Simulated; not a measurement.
# Sr2CuBr2Ag2, a composed functional: a self-consistent calculation at fixed positions

Program: an electronic-structure code (development build), plane waves with its own PAW datasets. The cell is a known structure type with other elements put in, at an estimated volume. It was generated, and needn't be a real material.

## Input

Lengths are in Å, energies in eV and positions fractional. Keys for the starting density, mixing and convergence are left out.

```yaml
crystal:
  lattice:
    - [0.0, 4.232436, 0.0]
    - [4.232436, 0.0, 0.0]
    - [2.116218, 2.116218, -8.31474]
  atoms:
    - { symbol: Sr, position: [0.3922, 0.3922, 0.2156] }
    - { symbol: Sr, position: [0.6078, 0.6078, 0.7844] }
    - { symbol: Cu, position: [0.0, 0.0, 0.0] }
    - { symbol: Br, position: [0.5, 0.0, 0.0] }
    - { symbol: Br, position: [0.0, 0.5, 0.0] }
    - { symbol: Ag, position: [0.1832, 0.1832, 0.6336] }
    - { symbol: Ag, position: [0.8168, 0.8168, 0.3664] }
kpoints:
  mp_grid: { grid: [5, 5, 2], shift: [0.0, 0.0, 0.0] }
magnetization:
  spin_polarized: false
scf:
  occupations: { method: fermi_dirac, width: 0.0262 }
  lower_state_search: "off"
hamiltonian:
  pseudopotentials: { kind: paw }
  xc: { exchange: { slater: 0.78, rpbe: 0.22 }, correlation: lyp }
basis:
  ecutwfc: 420
```

## Result

- Free energy: -33669.7868 eV per cell, -4809.9695 eV per atom (its zero depends on the PAW datasets)
- Energy extrapolated to zero smearing: -33669.7826 eV per cell
- Valence electrons: 91
- k-points at the start of the run: 18
- Spin: not polarised

Electrons near each atom are the smooth valence density's integral over a sphere (radii in Å: Sr 1.40, Cu 1.40, Br 1.40, Ag 1.40). The spheres may overlap, only waves up to 11 Å⁻¹ are summed, and the values aren't ionic charges.

| Atom | Electrons |
|---|---|
| Sr 1 | 8.23 |
| Sr 2 | 8.23 |
| Cu 3 | 19.94 |
| Br 4 | 6.91 |
| Br 5 | 6.91 |
| Ag 6 | 17.98 |
| Ag 7 | 17.98 |

Long-wave Fourier components of the smooth valence density, as its integral over the cell times exp(-iG·r), in electrons:

| h k l | d, Å | Re | Im |
|---|---|---|---|
| 0 0 1 | 8.315 | 10.4 | 0.00 |
| 0 0 2 | 4.157 | 10.3 | 0.00 |
| 0 1 0 | 4.102 | 18.8 | 0.00 |
| 0 1 1 | 4.102 | 18.9 | 0.00 |
| 1 0 0 | 4.102 | 18.8 | 0.00 |
| 1 0 1 | 4.102 | 18.9 | 0.00 |
| 0 1 2 | 3.364 | -6.13 | 0.00 |
| 0 1 -1 | 3.364 | -6.14 | 0.00 |
| 1 0 2 | 3.364 | -6.13 | 0.00 |
| 1 0 -1 | 3.364 | -6.14 | 0.00 |
| 1 1 1 | 2.993 | 43.3 | 0.00 |
| 1 -1 0 | 2.993 | 43.2 | 0.00 |
| 1 1 0 | 2.816 | -5.03 | 0.00 |
| 1 1 2 | 2.816 | -4.99 | 0.00 |

This state isn't known to be the ground state.
